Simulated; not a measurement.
# Os2O6Rb2, PBEsol: a self-consistent calculation at fixed positions

Program: an electronic-structure code (development build), plane waves with its own PAW datasets. The cell is a known structure type with other elements put in, at an estimated volume. It was generated, and needn't be a real material.

## Input

Lengths are in Å, energies in eV and positions fractional. Keys for the starting density, mixing and convergence are left out.

```yaml
crystal:
  lattice:
    - [0.0, 3.9369496, 3.9369496]
    - [3.9369496, 0.0, 3.9369496]
    - [3.9369496, 3.9369496, 0.0]
  atoms:
    - { symbol: Os, position: [0.0, 0.0, 0.0], spin: 3.0 }
    - { symbol: Os, position: [0.5, 0.5, 0.5], spin: -3.0 }
    - { symbol: O, position: [0.75, 0.25, 0.25] }
    - { symbol: O, position: [0.25, 0.75, 0.75] }
    - { symbol: O, position: [0.25, 0.75, 0.25] }
    - { symbol: O, position: [0.75, 0.25, 0.75] }
    - { symbol: O, position: [0.25, 0.25, 0.75] }
    - { symbol: O, position: [0.75, 0.75, 0.25] }
    - { symbol: Rb, position: [0.25, 0.25, 0.25] }
    - { symbol: Rb, position: [0.75, 0.75, 0.75] }
kpoints:
  mp_grid: { grid: [4, 4, 4], shift: [0.0, 0.0, 0.0] }
magnetization:
  spin_polarized: true
scf:
  occupations: { method: fermi_dirac }
hamiltonian:
  pseudopotentials: { kind: paw }
  xc: pbesol
basis:
  ecutwfc: 420
```

## Result

- Free energy: -32298.2169 eV per cell, -3229.8217 eV per atom (its zero depends on the PAW datasets)
- Energy extrapolated to zero smearing: -32298.0880 eV per cell
- Valence electrons: 86
- k-points at the start of the run: 8
- Spin: collinear
- Total spin moment of the cell: about 0.0 μB

Electrons near each atom are the smooth valence density's integral over a sphere (radii in Å: Os 1.40, O 0.95, Rb 1.40). The spheres may overlap, only waves up to 11 Å⁻¹ are summed, and the values aren't ionic charges. The spin moments are the program's own, from other spheres that don't overlap.

| Atom | Electrons | Spin moment, μB |
|---|---|---|
| Os 1 | 15.42 | 0.12 |
| Os 2 | 15.42 | -0.12 |
| O 3 | 5.71 | 0.00 |
| O 4 | 5.71 | 0.00 |
| O 5 | 5.71 | 0.00 |
| O 6 | 5.71 | 0.00 |
| O 7 | 5.71 | 0.00 |
| O 8 | 5.71 | 0.00 |
| Rb 9 | 7.61 | 0.00 |
| Rb 10 | 7.61 | 0.00 |

Long-wave Fourier components of the smooth valence density, as its integral over the cell times exp(-iG·r), in electrons:

| h k l | d, Å | Re | Im |
|---|---|---|---|
| 0 1 1 | 3.937 | 20.9 | 0.00 |
| 1 0 1 | 3.937 | 20.9 | 0.00 |
| 1 1 0 | 3.937 | 20.9 | 0.00 |
| 1 1 2 | 2.784 | 15.4 | 0.00 |
| 1 2 1 | 2.784 | 15.4 | 0.00 |
| 1 -1 0 | 2.784 | 15.4 | 0.00 |
| 2 1 1 | 2.784 | 15.4 | 0.00 |
| 0 1 -1 | 2.784 | 15.4 | 0.00 |
| 1 0 -1 | 2.784 | 15.4 | 0.00 |
| 0 0 2 | 2.273 | -13.5 | 0.00 |
| 0 2 0 | 2.273 | -13.5 | 0.00 |
| 2 0 0 | 2.273 | -13.5 | 0.00 |
| 2 2 2 | 2.273 | -13.5 | 0.00 |
| 0 2 2 | 1.968 | 30.8 | 0.00 |

This state isn't known to be the ground state.
